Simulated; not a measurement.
# MgAlF5, r2SCAN: a self-consistent calculation at fixed positions

Program: an electronic-structure code (development build), plane waves with its own PAW datasets. The cell is strained, with displaced atoms. It was generated, and needn't be a real material.

## Input

Lengths are in Å, energies in eV and positions fractional. Keys for the starting density, mixing and convergence are left out.

```yaml
crystal:
  lattice:
    - [-0.012631, -0.037492, 3.514781]
    - [3.467363, -3.026417, 1.776832]
    - [3.494195, 3.043274, -1.802742]
  atoms:
    - { symbol: Mg, position: [0.033219, 0.990065, 0.026763] }
    - { symbol: Al, position: [0.980183, 0.498714, 0.49903] }
    - { symbol: F, position: [0.97593, 0.757502, 0.734026] }
    - { symbol: F, position: [0.990884, 0.265834, 0.253419] }
    - { symbol: F, position: [0.520125, 0.485453, 0.526652] }
    - { symbol: F, position: [0.727352, 0.790363, 0.201107] }
    - { symbol: F, position: [0.28074, 0.232649, 0.815839] }
kpoints:
  mp_grid: { grid: [6, 4, 4], shift: [0.5, 0.5, 0.5] }
magnetization:
  spin_polarized: false
scf:
  occupations: { method: gaussian, width: 0.0307 }
  lower_state_search: "off"
hamiltonian:
  pseudopotentials: { kind: paw }
  xc: r2scan
basis:
  ecutwfc: 500
```

## Result

- Free energy: -6527.1554 eV per cell, -932.4508 eV per atom (its zero depends on the PAW datasets)
- Energy extrapolated to zero smearing: -6527.1554 eV per cell
- Valence electrons: 48
- k-points at the start of the run: 48
- Spin: not polarised

Electrons near each atom are the smooth valence density's integral over a sphere (radii in Å: Mg 1.40, Al 1.40, F 0.96). The spheres may overlap, only waves up to 11 Å⁻¹ are summed, and the values aren't ionic charges.

| Atom | Electrons |
|---|---|
| Mg 1 | 10.05 |
| Al 2 | 5.99 |
| F 3 | 6.88 |
| F 4 | 6.91 |
| F 5 | 6.90 |
| F 6 | 6.84 |
| F 7 | 6.84 |

Long-wave Fourier components of the smooth valence density, as its integral over the cell times exp(-iG·r), in electrons:

| h k l | d, Å | Re | Im |
|---|---|---|---|
| 0 0 1 | 4.569 | 4.25 | -0.50 |
| 0 1 0 | 4.548 | 2.52 | -0.26 |
| 0 1 1 | 3.481 | 13.6 | -2.28 |
| 1 0 -1 | 3.146 | 1.03 | -0.46 |
| 1 1 0 | 3.128 | 0.14 | -0.23 |
| 1 1 -1 | 3.065 | 9.11 | -0.43 |
| 0 1 -1 | 3.016 | 14.2 | 1.96 |
| 1 0 0 | 3.008 | 11.0 | 0.49 |
| 1 0 -2 | 2.310 | -12.4 | -0.77 |
| 1 2 0 | 2.290 | -9.29 | -0.07 |
| 0 0 2 | 2.284 | -5.72 | -3.56 |
| 1 -1 -1 | 2.280 | -7.36 | -1.65 |
| 0 2 0 | 2.274 | -6.81 | 4.19 |
| 1 1 1 | 2.272 | -10.7 | -1.17 |

This state isn't known to be the ground state.
